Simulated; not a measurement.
# Nb2P2, PBE: a self-consistent calculation at fixed positions

Program: an electronic-structure code (development build), plane waves with its own PAW datasets. The cell is a known structure type with other elements put in, at an estimated volume. It was generated, and needn't be a real material.

## Input

Lengths are in Å, energies in eV and positions fractional. Keys for the starting density, mixing and convergence are left out.

```yaml
crystal:
  lattice:
    - [0.0, 3.334061, 0.0]
    - [3.334061, 0.0, 0.0]
    - [1.66703, 1.66703, -5.701945]
  atoms:
    - { symbol: Nb, position: [0.0, 0.0, 0.0] }
    - { symbol: Nb, position: [0.75, 0.25, 0.5] }
    - { symbol: P, position: [0.5, 0.5, 0.0] }
    - { symbol: P, position: [0.25, 0.75, 0.5] }
kpoints:
  mp_grid: { grid: [6, 6, 3], shift: [0.0, 0.0, 0.0] }
magnetization:
  spin_polarized: false
scf:
  occupations: { method: fermi_dirac }
  lower_state_search: "off"
hamiltonian:
  pseudopotentials: { kind: paw }
  xc: pbe
basis:
  ecutwfc: 420
```

## Result

- Free energy: -10616.9727 eV per cell, -2654.2432 eV per atom (its zero depends on the PAW datasets)
- Energy extrapolated to zero smearing: -10616.9446 eV per cell
- Valence electrons: 36
- k-points at the start of the run: 34
- Spin: not polarised

Electrons near each atom are the smooth valence density's integral over a sphere (radii in Å: Nb 1.40, P 1.39). The spheres may overlap, only waves up to 11 Å⁻¹ are summed, and the values aren't ionic charges.

| Atom | Electrons |
|---|---|
| Nb 1 | 11.73 |
| Nb 2 | 11.73 |
| P 3 | 5.15 |
| P 4 | 5.15 |

Long-wave Fourier components of the smooth valence density, as its integral over the cell times exp(-iG·r), in electrons:

| h k l | d, Å | Re | Im |
|---|---|---|---|
| 0 1 0 | 3.200 | 5.26 | -5.26 |
| 0 1 1 | 3.200 | 5.27 | 5.27 |
| 1 0 0 | 3.200 | 5.26 | 5.26 |
| 1 0 1 | 3.200 | 5.27 | -5.27 |
| 0 0 2 | 2.851 | 16.1 | 0.00 |
| 0 1 2 | 2.506 | 4.29 | -4.29 |
| 0 1 -1 | 2.506 | 4.29 | 4.29 |
| 1 0 2 | 2.506 | 4.29 | 4.29 |
| 1 0 -1 | 2.506 | 4.29 | -4.29 |
| 1 1 0 | 2.179 | 9.74 | 0.00 |
| 1 1 2 | 2.179 | 9.75 | 0.00 |
| 1 -1 1 | 2.179 | 9.74 | 0.00 |
| 1 -1 -1 | 2.179 | 9.74 | 0.00 |
| 0 1 -2 | 1.883 | 3.07 | -3.07 |

This state isn't known to be the ground state.
